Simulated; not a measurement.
# La2Ge4Sn2K, a composed functional: a self-consistent calculation at fixed positions

Program: an electronic-structure code (development build), plane waves with its own PAW datasets. The cell is a known structure type with other elements put in, at an estimated volume. It was generated, and needn't be a real material.

## Input

Lengths are in Å, energies in eV and positions fractional. Keys for the starting density, mixing and convergence are left out.

```yaml
crystal:
  lattice:
    - [4.54801, 0.0, 0.0]
    - [2.274005, -11.554526, 0.0]
    - [0.0, 0.0, -4.793937]
  atoms:
    - { symbol: La, position: [0.16537, 0.66926, 0.0] }
    - { symbol: La, position: [0.83463, 0.33074, 0.0] }
    - { symbol: Ge, position: [0.05651, 0.88698, 0.5] }
    - { symbol: Ge, position: [0.94349, 0.11302, 0.5] }
    - { symbol: Ge, position: [0.4433, 0.1134, 0.0] }
    - { symbol: Ge, position: [0.5567, 0.8866, 0.0] }
    - { symbol: Sn, position: [0.28647, 0.42706, 0.5] }
    - { symbol: Sn, position: [0.71353, 0.57294, 0.5] }
    - { symbol: K, position: [0.0, 0.0, 0.0] }
kpoints:
  mp_grid: { grid: [4, 2, 4], shift: [0.5, 0.0, 0.5] }
magnetization:
  spin_polarized: false
scf:
  occupations: { method: fermi_dirac, width: 0.0807 }
  lower_state_search: "off"
hamiltonian:
  pseudopotentials: { kind: paw }
  xc: { exchange: r2scan, correlation: pbe }
basis:
  ecutwfc: 500
```

## Result

- Free energy: -43354.9780 eV per cell, -4817.2198 eV per atom (its zero depends on the PAW datasets)
- Energy extrapolated to zero smearing: -43354.9498 eV per cell
- Valence electrons: 115
- k-points at the start of the run: 8
- Spin: not polarised

Electrons near each atom are the smooth valence density's integral over a sphere (radii in Å: La 1.40, Ge 1.40, Sn 1.40, K 1.40). The spheres may overlap, only waves up to 11 Å⁻¹ are summed, and the values aren't ionic charges.

| Atom | Electrons |
|---|---|
| La 1 | 8.06 |
| La 2 | 8.06 |
| Ge 3 | 12.74 |
| Ge 4 | 12.74 |
| Ge 5 | 12.78 |
| Ge 6 | 12.78 |
| Sn 7 | 12.30 |
| Sn 8 | 12.30 |
| K 9 | 8.46 |

Long-wave Fourier components of the smooth valence density, as its integral over the cell times exp(-iG·r), in electrons:

| h k l | d, Å | Re | Im |
|---|---|---|---|
| 0 1 0 | 11.555 | 15.9 | 0.00 |
| 0 2 0 | 5.777 | 20.7 | 0.00 |
| 0 0 1 | 4.794 | -1.23 | 0.00 |
| 1 0 0 | 4.462 | 8.36 | 0.00 |
| 1 1 0 | 4.462 | 8.36 | 0.00 |
| 0 1 1 | 4.428 | 19.4 | 0.00 |
| 0 1 -1 | 4.428 | 19.4 | 0.00 |
| 1 2 0 | 3.916 | 7.68 | 0.00 |
| 1 -1 0 | 3.916 | 7.68 | 0.00 |
| 0 3 0 | 3.852 | -10.1 | 0.00 |
| 0 2 1 | 3.689 | -11.4 | 0.00 |
| 0 2 -1 | 3.689 | -11.4 | 0.00 |
| 1 0 1 | 3.266 | -23.9 | 0.00 |
| 1 0 -1 | 3.266 | -23.9 | 0.00 |

This state isn't known to be the ground state.
